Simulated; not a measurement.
# Co2Sb3P, r2SCAN: a self-consistent calculation at fixed positions

Program: an electronic-structure code (development build), plane waves with its own PAW datasets. The cell is a crystal's, with a point defect. It was generated, and needn't be a real material.

## Input

Lengths are in Å, energies in eV and positions fractional. Keys for the starting density, mixing and convergence are left out.

```yaml
crystal:
  lattice:
    - [5.795308, 0.028131, -0.05836]
    - [0.03153, 6.399969, 0.060575]
    - [-0.03199, 0.029625, 2.973124]
  atoms:
    - { symbol: Co, position: [0.003278, 0.962058, 0.951271] }
    - { symbol: Co, position: [0.539703, 0.506648, 0.535448] }
    - { symbol: Sb, position: [0.174538, 0.375266, 0.031231] }
    - { symbol: P, position: [0.817527, 0.60989, 0.066918] }
    - { symbol: Sb, position: [0.329396, 0.871643, 0.360085] }
    - { symbol: Sb, position: [0.648606, 0.142977, 0.501424] }
kpoints:
  mp_grid: { grid: [3, 3, 6], shift: [0.5, 0.5, 0.5] }
magnetization:
  spin_polarized: false
scf:
  occupations: { method: fermi_dirac }
  lower_state_search: "off"
hamiltonian:
  pseudopotentials: { kind: paw }
  xc: r2scan
basis:
  ecutwfc: 500
```

## Result

- Free energy: -30518.2672 eV per cell, -5086.3779 eV per atom (its zero depends on the PAW datasets)
- Energy extrapolated to zero smearing: -30518.2207 eV per cell
- Valence electrons: 84
- k-points at the start of the run: 27
- Spin: not polarised

Electrons near each atom are the smooth valence density's integral over a sphere (radii in Å: Co 1.39, Sb 1.40, P 1.39). The spheres may overlap, only waves up to 11 Å⁻¹ are summed, and the values aren't ionic charges.

| Atom | Electrons |
|---|---|
| Co 1 | 16.77 |
| Co 2 | 17.00 |
| Sb 3 | 13.17 |
| P 4 | 4.56 |
| Sb 5 | 13.42 |
| Sb 6 | 13.34 |

Long-wave Fourier components of the smooth valence density, as its integral over the cell times exp(-iG·r), in electrons:

| h k l | d, Å | Re | Im |
|---|---|---|---|
| 0 1 0 | 6.399 | 4.43 | -3.03 |
| 1 0 0 | 5.794 | -5.76 | -5.21 |
| 1 1 0 | 4.317 | 21.2 | 1.20 |
| 1 -1 0 | 4.274 | 10.5 | -1.55 |
| 0 2 0 | 3.199 | 22.5 | 12.5 |
| 0 0 1 | 2.972 | -4.56 | -2.56 |
| 2 0 0 | 2.897 | 10.0 | -13.3 |
| 1 2 0 | 2.813 | 23.5 | 12.5 |
| 1 -2 0 | 2.789 | -22.4 | -8.80 |
| 0 1 1 | 2.716 | 10.3 | -1.91 |
| 0 1 -1 | 2.676 | 4.72 | 1.86 |
| 1 0 -1 | 2.667 | 40.8 | -14.0 |
| 2 1 0 | 2.649 | -15.0 | 13.5 |
| 2 -1 0 | 2.629 | 16.1 | 4.17 |

This state isn't known to be the ground state.
